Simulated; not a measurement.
# Gd6Ir12, PBE: a self-consistent calculation at fixed positions

Program: an electronic-structure code (development build), plane waves with its own PAW datasets. The cell is a slab in vacuum. It was generated, and needn't be a real material.

## Input

Lengths are in Å, energies in eV and positions fractional. Keys for the starting density, mixing and convergence are left out.

```yaml
crystal:
  lattice:
    - [5.291189, 0.0, 0.0]
    - [-2.614508, -4.568104, 0.0]
    - [0.0, 0.0, 23.674417]
  atoms:
    - { symbol: Gd, position: [0.93627, 0.063962, 0.034732] }
    - { symbol: Gd, position: [0.62335, 0.394519, 0.219826] }
    - { symbol: Gd, position: [0.293553, 0.709264, 0.402801] }
    - { symbol: Gd, position: [0.619945, 0.40617, 0.079332] }
    - { symbol: Gd, position: [0.278711, 0.708984, 0.265027] }
    - { symbol: Gd, position: [0.972341, 0.052816, 0.448854] }
    - { symbol: Ir, position: [0.6128, 0.887485, 0.147381] }
    - { symbol: Ir, position: [0.285826, 0.220075, 0.336189] }
    - { symbol: Ir, position: [0.96169, 0.540806, 0.516681] }
    - { symbol: Ir, position: [0.269723, 0.720901, 0.056204] }
    - { symbol: Ir, position: [0.943457, 0.042486, 0.241348] }
    - { symbol: Ir, position: [0.619569, 0.380341, 0.425204] }
    - { symbol: Ir, position: [0.110994, 0.894308, 0.150974] }
    - { symbol: Ir, position: [0.793252, 0.221611, 0.333005] }
    - { symbol: Ir, position: [0.467387, 0.538915, 0.517551] }
    - { symbol: Ir, position: [0.11425, 0.39176, 0.151092] }
    - { symbol: Ir, position: [0.804079, 0.720302, 0.333064] }
    - { symbol: Ir, position: [0.477055, 0.060489, 0.520132] }
kpoints:
  mp_grid: { grid: [4, 4, 1], shift: [0.5, 0.5, 0.0] }
magnetization:
  spin_polarized: false
scf:
  occupations: { method: fermi_dirac }
  lower_state_search: "off"
hamiltonian:
  pseudopotentials: { kind: paw }
  xc: pbe
basis:
  ecutwfc: 420
```

## Result

- Free energy: -199182.0306 eV per cell, -11065.6684 eV per atom (its zero depends on the PAW datasets)
- Energy extrapolated to zero smearing: -199179.6117 eV per cell
- Valence electrons: 312
- k-points at the start of the run: 8
- Spin: not polarised

Electrons near each atom are the smooth valence density's integral over a sphere (radii in Å: Gd 1.40, Ir 1.40). The spheres may overlap, only waves up to 11 Å⁻¹ are summed, and the values aren't ionic charges.

| Atom | Electrons |
|---|---|
| Gd 1 | 15.91 |
| Gd 2 | 16.00 |
| Gd 3 | 15.99 |
| Gd 4 | 15.97 |
| Gd 5 | 16.00 |
| Gd 6 | 15.95 |
| Ir 7 | 16.15 |
| Ir 8 | 16.19 |
| Ir 9 | 15.95 |
| Ir 10 | 15.93 |
| Ir 11 | 16.18 |
| Ir 12 | 16.16 |
| Ir 13 | 16.18 |
| Ir 14 | 16.20 |
| Ir 15 | 15.97 |
| Ir 16 | 16.16 |
| Ir 17 | 16.20 |
| Ir 18 | 15.93 |

Long-wave Fourier components of the smooth valence density, as its integral over the cell times exp(-iG·r), in electrons:

| h k l | d, Å | Re | Im |
|---|---|---|---|
| 0 0 1 | 23.674 | -41.0 | -172 |
| 0 0 2 | 11.837 | 26.1 | -12.8 |
| 0 0 3 | 7.891 | -34.4 | -39.4 |
| 0 0 4 | 5.919 | 14.5 | -25.0 |
| 0 0 5 | 4.735 | -28.7 | 4.80 |
| 1 0 0 | 4.592 | 3.19 | 2.65 |
| 0 1 0 | 4.568 | -3.80 | -1.65 |
| 1 -1 0 | 4.565 | -0.01 | 0.62 |
| 1 0 1 | 4.508 | 18.9 | -14.4 |
| 1 0 -1 | 4.508 | 13.2 | 5.41 |
| 0 1 1 | 4.485 | 15.0 | 4.82 |
| 0 1 -1 | 4.485 | 17.4 | 13.1 |
| 1 -1 1 | 4.483 | 7.10 | 10.1 |
| 1 -1 -1 | 4.483 | 0.22 | 23.6 |

This state isn't known to be the ground state.
